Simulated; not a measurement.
# Au2Gd2, a composed functional: a self-consistent calculation at fixed positions

Program: an electronic-structure code (development build), plane waves with its own PAW datasets. The cell is a known structure type with other elements put in, at an estimated volume. It was generated, and needn't be a real material.

## Input

Lengths are in Å, energies in eV and positions fractional. Keys for the starting density, mixing and convergence are left out.

```yaml
crystal:
  lattice:
    - [3.959327, 0.0, 0.0]
    - [1.979664, -5.432504, 0.0]
    - [0.0, 0.0, -4.462132]
  atoms:
    - { symbol: Au, position: [0.4295, 0.141, 0.75] }
    - { symbol: Au, position: [0.5705, 0.859, 0.25] }
    - { symbol: Gd, position: [0.1402, 0.7196, 0.75] }
    - { symbol: Gd, position: [0.8598, 0.2804, 0.25] }
kpoints:
  mp_grid: { grid: [5, 4, 4], shift: [0.0, 0.5, 0.0] }
magnetization:
  spin_polarized: false
scf:
  occupations: { method: gaussian, width: 0.2964 }
  lower_state_search: "off"
hamiltonian:
  pseudopotentials: { kind: paw }
  xc:
    exchange: { pbe: { weight: 1.0, kappa: 0.762, mu: 0.1235 } }
    correlation: lyp
basis:
  ecutwfc: 420
```

## Result

- Free energy: -44356.9032 eV per cell, -11089.2258 eV per atom (its zero depends on the PAW datasets)
- Energy extrapolated to zero smearing: -44355.8239 eV per cell
- Valence electrons: 74
- k-points at the start of the run: 30
- Spin: not polarised

Electrons near each atom are the smooth valence density's integral over a sphere (radii in Å: Au 1.40, Gd 1.40). The spheres may overlap, only waves up to 11 Å⁻¹ are summed, and the values aren't ionic charges.

| Atom | Electrons |
|---|---|
| Au 1 | 18.03 |
| Au 2 | 18.03 |
| Gd 3 | 15.88 |
| Gd 4 | 15.88 |

Long-wave Fourier components of the smooth valence density, as its integral over the cell times exp(-iG·r), in electrons:

| h k l | d, Å | Re | Im |
|---|---|---|---|
| 0 1 0 | 5.433 | 15.0 | 0.00 |
| 1 0 0 | 3.720 | -9.13 | 0.00 |
| 1 1 0 | 3.720 | -9.13 | 0.00 |
| 0 1 1 | 3.448 | -2.73 | 0.00 |
| 0 1 -1 | 3.448 | 2.73 | 0.00 |
| 1 0 1 | 2.857 | 25.2 | 0.00 |
| 1 0 -1 | 2.857 | -25.2 | 0.00 |
| 1 1 1 | 2.857 | -25.2 | 0.00 |
| 1 1 -1 | 2.857 | 25.2 | 0.00 |
| 0 2 0 | 2.716 | -22.3 | 0.00 |
| 1 2 0 | 2.672 | -21.6 | 0.00 |
| 1 -1 0 | 2.672 | -21.6 | 0.00 |
| 0 2 1 | 2.320 | 23.2 | 0.00 |
| 0 2 -1 | 2.320 | -23.2 | 0.00 |

This state isn't known to be the ground state.
